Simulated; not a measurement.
# YbSe, a composed functional: a self-consistent calculation at fixed positions

Program: an electronic-structure code (development build), plane waves with its own PAW datasets. The cell is a known structure type with other elements put in, at an estimated volume. It was generated, and needn't be a real material.

## Input

Lengths are in Å, energies in eV and positions fractional. Keys for the starting density, mixing and convergence are left out.

```yaml
crystal:
  lattice:
    - [0.0, 2.862922, 2.862922]
    - [2.862922, 0.0, 2.862922]
    - [2.862922, 2.862922, 0.0]
  atoms:
    - { symbol: Yb, position: [0.0, 0.0, 0.0], spin: 1.0 }
    - { symbol: Se, position: [0.5, 0.5, 0.5] }
kpoints:
  mp_grid: { grid: [3, 3, 3], shift: [0, 0, 0] }
magnetization:
  spin_polarized: true
scf:
  occupations: { method: gaussian, width: 0.1355 }
hamiltonian:
  pseudopotentials: { kind: paw }
  xc:
    exchange: pbe
    correlation: pbe
    exx: { coeff: 0.355, omega: 0.133 }
basis:
  ecutwfc: 420
```

## Result

The hybrid ran on the mesh above. Its free energy and density were then corrected to a 5×5×5 mesh, by adding the change that a PBE run showed between the two meshes.

- Free energy: -19269.0578 eV per cell, -9634.5289 eV per atom (its zero depends on the PAW datasets)
- Valence electrons: 40
- k-points at the start of the run: 4
- Spin: collinear, with every site's spin moment under 0.01 μB

Electrons near each atom are the smooth valence density's integral over a sphere (radii in Å: Yb 1.40, Se 1.40). The spheres may overlap, only waves up to 11 Å⁻¹ are summed, and the values aren't ionic charges.

| Atom | Electrons |
|---|---|
| Yb 1 | 22.18 |
| Se 2 | 15.30 |

Long-wave Fourier components of the smooth valence density, as its integral over the cell times exp(-iG·r), in electrons:

| h k l | d, Å | Re | Im |
|---|---|---|---|
| 0 0 1 | 3.306 | 5.84 | 0.00 |
| 0 1 0 | 3.306 | 5.84 | 0.00 |
| 1 0 0 | 3.306 | 5.84 | 0.00 |
| 1 1 1 | 3.306 | 5.84 | 0.00 |
| 0 1 1 | 2.863 | 26.8 | 0.00 |
| 1 0 1 | 2.863 | 26.8 | 0.00 |
| 1 1 0 | 2.863 | 26.8 | 0.00 |
| 0 1 -1 | 2.024 | 20.0 | 0.00 |
| 1 0 -1 | 2.024 | 20.0 | 0.00 |
| 1 1 2 | 2.024 | 20.0 | 0.00 |
| 1 2 1 | 2.024 | 20.0 | 0.00 |
| 1 -1 0 | 2.024 | 20.0 | 0.00 |
| 2 1 1 | 2.024 | 20.0 | 0.00 |
| 0 1 2 | 1.726 | 3.52 | 0.00 |

This state isn't known to be the ground state.
